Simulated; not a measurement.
# V2O2, a composed functional: a self-consistent calculation at fixed positions

Program: an electronic-structure code (development build), plane waves with its own PAW datasets. The cell is a known structure type with other elements put in, at an estimated volume. It was generated, and needn't be a real material.

## Input

Lengths are in Å, energies in eV and positions fractional. Keys for the starting density, mixing and convergence are left out.

```yaml
crystal:
  lattice:
    - [0.0, 2.224517, 2.224517]
    - [4.449034, 0.0, 4.449034]
    - [2.224517, 2.224517, 0.0]
  atoms:
    - { symbol: V, position: [0.0, 0.0, 0.0], spin: 2.0 }
    - { symbol: V, position: [0.0, 0.5, 0.0], spin: -2.0 }
    - { symbol: O, position: [0.5, 0.25, 0.5] }
    - { symbol: O, position: [0.5, 0.75, 0.5] }
kpoints:
  mp_grid: { grid: [7, 4, 7], shift: [0.5, 0.5, 0.5] }
magnetization:
  spin_polarized: true
scf:
  occupations: { method: cold, width: 0.1002 }
hamiltonian:
  pseudopotentials: { kind: paw }
  xc: { exchange: r2scan, correlation: pbesol }
basis:
  ecutwfc: 500
```

## Result

- Free energy: -6984.8979 eV per cell, -1746.2245 eV per atom (its zero depends on the PAW datasets)
- Energy extrapolated to zero smearing: -6984.8979 eV per cell
- Valence electrons: 38
- k-points at the start of the run: 56
- Spin: collinear
- Total spin moment of the cell: about 0.0 μB

Electrons near each atom are the smooth valence density's integral over a sphere (radii in Å: V 1.40, O 0.95). The spheres may overlap, only waves up to 11 Å⁻¹ are summed, and the values aren't ionic charges. The spin moments are the program's own, from other spheres that don't overlap.

| Atom | Electrons | Spin moment, μB |
|---|---|---|
| V 1 | 12.10 | 2.29 |
| V 2 | 12.10 | -2.29 |
| O 3 | 5.75 | 0.00 |
| O 4 | 5.75 | 0.00 |

Long-wave Fourier components of the smooth valence density, as its integral over the cell times exp(-iG·r), in electrons:

| h k l | d, Å | Re | Im |
|---|---|---|---|
| 0 0 1 | 2.569 | 6.90 | 0.00 |
| 0 2 0 | 2.569 | 6.91 | 0.00 |
| 1 0 0 | 2.569 | 6.90 | 0.00 |
| 1 2 1 | 2.569 | 6.90 | 0.00 |
| 0 2 1 | 2.224 | 20.0 | 0.00 |
| 1 0 1 | 2.224 | 20.0 | 0.00 |
| 1 2 0 | 2.224 | 20.0 | 0.00 |
| 0 2 -1 | 1.573 | 12.3 | 0.00 |
| 1 0 -1 | 1.573 | 12.3 | 0.00 |
| 1 2 2 | 1.573 | 12.3 | 0.00 |
| 1 -2 0 | 1.573 | 12.3 | 0.00 |
| 1 4 1 | 1.573 | 12.3 | 0.00 |
| 2 2 1 | 1.573 | 12.3 | 0.00 |
| 0 2 2 | 1.341 | 3.34 | 0.00 |

This state isn't known to be the ground state.
